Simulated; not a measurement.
# Ce2V2Si6, r2SCAN: a self-consistent calculation at fixed positions

Program: an electronic-structure code (development build), plane waves with its own PAW datasets. The cell is a known structure type with other elements put in, then strained and with its atoms displaced. It was generated, and needn't be a real material.

## Input

Lengths are in Å, energies in eV and positions fractional. Keys for the starting density, mixing and convergence are left out.

```yaml
crystal:
  lattice:
    - [6.141124, 0.030597, 0.01101]
    - [-3.044064, 5.078039, 0.015331]
    - [0.010244, 0.022386, 5.522912]
  atoms:
    - { symbol: Ce, position: [0.3545, 0.682171, 0.707799] }
    - { symbol: Ce, position: [0.635926, 0.30818, 0.319741] }
    - { symbol: V, position: [0.011253, 0.005411, 0.006444] }
    - { symbol: V, position: [0.956964, 0.971168, 0.548698] }
    - { symbol: Si, position: [0.164806, 0.33471, 0.239057] }
    - { symbol: Si, position: [0.803883, 0.185819, 0.701256] }
    - { symbol: Si, position: [0.599073, 0.816924, 0.264973] }
    - { symbol: Si, position: [0.769681, 0.651583, 0.781361] }
    - { symbol: Si, position: [0.230294, 0.786932, 0.24128] }
    - { symbol: Si, position: [0.403737, 0.201968, 0.796241] }
kpoints:
  mp_grid: { grid: [4, 4, 3], shift: [0.0, 0.0, 0.0] }
magnetization:
  spin_polarized: false
scf:
  occupations: { method: fermi_dirac }
  lower_state_search: standard
hamiltonian:
  pseudopotentials: { kind: paw }
  xc: r2scan
basis:
  ecutwfc: 500
```

## Result

- Free energy: -22849.2451 eV per cell, -2284.9245 eV per atom (its zero depends on the PAW datasets)
- Energy extrapolated to zero smearing: -22849.0907 eV per cell
- Valence electrons: 74
- k-points at the start of the run: 26
- Spin: not polarised

Electrons near each atom are the smooth valence density's integral over a sphere (radii in Å: Ce 1.40, V 1.40, Si 1.40). The spheres may overlap, only waves up to 11 Å⁻¹ are summed, and the values aren't ionic charges.

| Atom | Electrons |
|---|---|
| Ce 1 | 9.50 |
| Ce 2 | 9.49 |
| V 3 | 12.79 |
| V 4 | 12.88 |
| Si 5 | 3.66 |
| Si 6 | 3.81 |
| Si 7 | 3.71 |
| Si 8 | 3.98 |
| Si 9 | 3.63 |
| Si 10 | 3.56 |

Long-wave Fourier components of the smooth valence density, as its integral over the cell times exp(-iG·r), in electrons:

| h k l | d, Å | Re | Im |
|---|---|---|---|
| 0 0 1 | 5.523 | -5.04 | 3.24 |
| 1 0 0 | 5.283 | 9.49 | 2.16 |
| 1 -1 0 | 5.236 | 14.3 | 2.09 |
| 0 1 0 | 5.093 | 16.1 | 1.35 |
| 1 0 1 | 3.832 | 6.92 | -2.58 |
| 1 0 -1 | 3.804 | -0.25 | -6.94 |
| 1 -1 -1 | 3.802 | 9.70 | -5.00 |
| 1 -1 1 | 3.797 | -2.99 | 1.97 |
| 0 1 1 | 3.759 | -5.92 | 1.07 |
| 0 1 -1 | 3.729 | 9.63 | -2.87 |
| 2 -1 0 | 3.070 | 24.4 | 3.61 |
| 1 1 0 | 2.984 | 22.6 | 2.84 |
| 1 -2 0 | 2.959 | 23.7 | -0.57 |
| 0 0 2 | 2.761 | 3.99 | -4.08 |

This state isn't known to be the ground state.
